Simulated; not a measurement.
# Pt3Zn, r2SCAN: a self-consistent calculation at fixed positions

Program: an electronic-structure code (development build), plane waves with its own PAW datasets. The cell is a known structure type with other elements put in, at an estimated volume, with no exact symmetry. It was generated, and needn't be a real material.

## Input

Lengths are in Å, energies in eV and positions fractional. Keys for the starting density, mixing and convergence are left out.

```yaml
crystal:
  lattice:
    - [3.97114545, 0.02054376, 0.00785226]
    - [0.02054376, 3.98809808, -0.03091396]
    - [0.00785226, -0.03091396, 3.98401383]
  atoms:
    - { symbol: Pt, position: [0.992752, 0.467279, 0.513888] }
    - { symbol: Pt, position: [0.521283, 0.997676, 0.505365] }
    - { symbol: Pt, position: [0.497661, 0.48867, 0.975921] }
    - { symbol: Zn, position: [0.015164, 0.014853, 0.019147] }
kpoints:
  mp_grid: { grid: [5, 5, 5], shift: [0.0, 0.0, 0.0] }
magnetization:
  spin_polarized: false
scf:
  occupations: { method: fermi_dirac }
  lower_state_search: "off"
hamiltonian:
  pseudopotentials: { kind: paw }
  xc: r2scan
basis:
  ecutwfc: 500
```

## Result

- Free energy: -40937.1415 eV per cell, -10234.2854 eV per atom (its zero depends on the PAW datasets)
- Energy extrapolated to zero smearing: -40937.0775 eV per cell
- Valence electrons: 66
- k-points at the start of the run: 63
- Spin: not polarised

Electrons near each atom are the smooth valence density's integral over a sphere (radii in Å: Pt 1.40, Zn 1.40). The spheres may overlap, only waves up to 11 Å⁻¹ are summed, and the values aren't ionic charges.

| Atom | Electrons |
|---|---|
| Pt 1 | 17.02 |
| Pt 2 | 16.99 |
| Pt 3 | 16.99 |
| Zn 4 | 11.25 |

Long-wave Fourier components of the smooth valence density, as its integral over the cell times exp(-iG·r), in electrons:

| h k l | d, Å | Re | Im |
|---|---|---|---|
| 0 1 0 | 3.988 | -3.49 | -4.40 |
| 0 0 1 | 3.984 | -3.93 | 2.47 |
| 1 0 0 | 3.971 | -3.69 | 1.28 |
| 0 1 -1 | 2.840 | -2.54 | 3.53 |
| 1 1 0 | 2.829 | -1.91 | -1.99 |
| 1 0 1 | 2.818 | -2.28 | -4.72 |
| 1 0 -1 | 2.807 | -1.95 | -0.78 |
| 1 -1 0 | 2.799 | -1.84 | 2.55 |
| 0 1 1 | 2.797 | -2.06 | -2.58 |
| 1 1 -1 | 2.315 | 30.7 | 0.97 |
| 1 -1 1 | 2.305 | 30.6 | -3.51 |
| 1 1 1 | 2.297 | 30.2 | -0.21 |
| 1 -1 -1 | 2.276 | 30.3 | -2.25 |
| 0 2 0 | 1.994 | 24.7 | 2.42 |

This state isn't known to be the ground state.
